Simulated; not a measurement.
# K2Sn2Sb2, PBE: a self-consistent calculation at fixed positions

Program: an electronic-structure code (development build), plane waves with its own PAW datasets. The cell is strained, with displaced atoms. It was generated, and needn't be a real material.

## Input

Lengths are in Å, energies in eV and positions fractional. Keys for the starting density, mixing and convergence are left out.

```yaml
crystal:
  lattice:
    - [2.133472, 3.701111, -0.01988]
    - [-2.120822, 3.693807, -0.014552]
    - [-0.016093, -0.060054, 12.94615]
  atoms:
    - { symbol: K, position: [0.350673, 0.353554, 0.705464] }
    - { symbol: K, position: [0.653723, 0.66514, 0.199797] }
    - { symbol: Sn, position: [0.006543, 0.008272, 0.996348] }
    - { symbol: Sn, position: [0.956637, 0.994623, 0.49783] }
    - { symbol: Sb, position: [0.302943, 0.333481, 0.403774] }
    - { symbol: Sb, position: [0.622316, 0.668381, 0.897235] }
kpoints:
  mp_grid: { grid: [5, 5, 2], shift: [0.5, 0.5, 0.5] }
magnetization:
  spin_polarized: false
scf:
  occupations: { method: fermi_dirac, width: 0.0208 }
  lower_state_search: "off"
hamiltonian:
  pseudopotentials: { kind: paw }
  xc: pbe
basis:
  ecutwfc: 420
```

## Result

- Free energy: -28094.2087 eV per cell, -4682.3681 eV per atom (its zero depends on the PAW datasets)
- Energy extrapolated to zero smearing: -28094.2087 eV per cell
- Valence electrons: 76
- k-points at the start of the run: 25
- Spin: not polarised

Electrons near each atom are the smooth valence density's integral over a sphere (radii in Å: K 1.40, Sn 1.40, Sb 1.40). The spheres may overlap, only waves up to 11 Å⁻¹ are summed, and the values aren't ionic charges.

| Atom | Electrons |
|---|---|
| K 1 | 7.85 |
| K 2 | 7.84 |
| Sn 3 | 12.35 |
| Sn 4 | 12.37 |
| Sb 5 | 13.26 |
| Sb 6 | 13.27 |

Long-wave Fourier components of the smooth valence density, as its integral over the cell times exp(-iG·r), in electrons:

| h k l | d, Å | Re | Im |
|---|---|---|---|
| 0 0 1 | 12.946 | -0.06 | 0.70 |
| 0 0 2 | 6.473 | 20.0 | 17.2 |
| 0 0 3 | 4.315 | -1.76 | -0.65 |
| 1 1 0 | 3.697 | 5.12 | 0.12 |
| 1 0 0 | 3.693 | 1.13 | -0.30 |
| 0 1 0 | 3.682 | 2.29 | 0.27 |
| 1 1 -1 | 3.564 | 3.46 | -24.1 |
| 1 0 -1 | 3.558 | -2.11 | 16.0 |
| 1 1 1 | 3.546 | 3.54 | -17.9 |
| 1 0 1 | 3.545 | -3.59 | 10.8 |
| 0 1 -1 | 3.544 | 1.47 | 16.9 |
| 0 1 1 | 3.539 | -0.97 | 15.7 |
| 0 0 4 | 3.236 | 6.06 | 22.1 |
| 1 1 -2 | 3.223 | 15.2 | 6.87 |

This state isn't known to be the ground state.
